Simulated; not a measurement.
# K2OsCl6, revPBE: a self-consistent calculation at fixed positions

Program: an electronic-structure code (development build), plane waves with its own PAW datasets. The cell is strained, with displaced atoms. It was generated, and needn't be a real material.

## Input

Lengths are in Å, energies in eV and positions fractional. Keys for the starting density, mixing and convergence are left out.

```yaml
crystal:
  lattice:
    - [0.031098, 4.969919, 5.031539]
    - [4.982326, 0.025467, 5.03717]
    - [5.021044, 5.014267, -0.013251]
  atoms:
    - { symbol: K, position: [0.280845, 0.288552, 0.20758] }
    - { symbol: K, position: [0.748505, 0.739752, 0.770577] }
    - { symbol: Os, position: [0.99534, 0.996465, 0.040512] }
    - { symbol: Cl, position: [0.73781, 0.247355, 0.215254] }
    - { symbol: Cl, position: [0.202841, 0.744051, 0.253428] }
    - { symbol: Cl, position: [0.216833, 0.778149, 0.747769] }
    - { symbol: Cl, position: [0.741271, 0.2243, 0.781413] }
    - { symbol: Cl, position: [0.224682, 0.239136, 0.761281] }
    - { symbol: Cl, position: [0.740857, 0.780187, 0.220034] }
kpoints:
  mp_grid: { grid: [3, 3, 3], shift: [0.0, 0.0, 0.0] }
magnetization:
  spin_polarized: false
scf:
  occupations: { method: tetrahedron }
  lower_state_search: "off"
hamiltonian:
  pseudopotentials: { kind: paw }
  xc: revpbe
basis:
  ecutwfc: 420
```

## Result

- Free energy: -20977.5592 eV per cell, -2330.8399 eV per atom (its zero depends on the PAW datasets)
- Valence electrons: 76
- k-points at the start of the run: 14
- Spin: not polarised

Electrons near each atom are the smooth valence density's integral over a sphere (radii in Å: K 1.40, Os 1.40, Cl 1.28). The spheres may overlap, only waves up to 11 Å⁻¹ are summed, and the values aren't ionic charges.

| Atom | Electrons |
|---|---|
| K 1 | 7.80 |
| K 2 | 7.79 |
| Os 3 | 15.01 |
| Cl 4 | 6.39 |
| Cl 5 | 6.42 |
| Cl 6 | 6.18 |
| Cl 7 | 6.21 |
| Cl 8 | 6.23 |
| Cl 9 | 6.24 |

Long-wave Fourier components of the smooth valence density, as the integral over the cell of the density times exp(-iG·r), in electrons:

| h k l | d, Å | Re | Im |
|---|---|---|---|
| 0 0 1 | 5.813 | 19.6 | -2.82 |
| 1 1 1 | 5.793 | 17.7 | -1.87 |
| 0 1 0 | 5.753 | 14.5 | 0.35 |
| 1 0 0 | 5.744 | 14.6 | 1.01 |
| 1 1 0 | 5.041 | 10.1 | 6.24 |
| 0 1 1 | 4.986 | 9.69 | -3.18 |
| 1 0 1 | 4.979 | 9.31 | 1.40 |
| 0 1 -1 | 3.549 | 12.4 | -1.26 |
| 1 1 2 | 3.548 | 12.7 | -6.69 |
| 1 0 -1 | 3.547 | 12.0 | 2.90 |
| 1 2 1 | 3.542 | 12.6 | -3.16 |
| 2 1 1 | 3.536 | 13.2 | -6.09 |
| 1 -1 0 | 3.499 | 13.4 | -1.07 |
| 1 1 -1 | 3.042 | 2.83 | 3.96 |

This state isn't known to be the ground state.
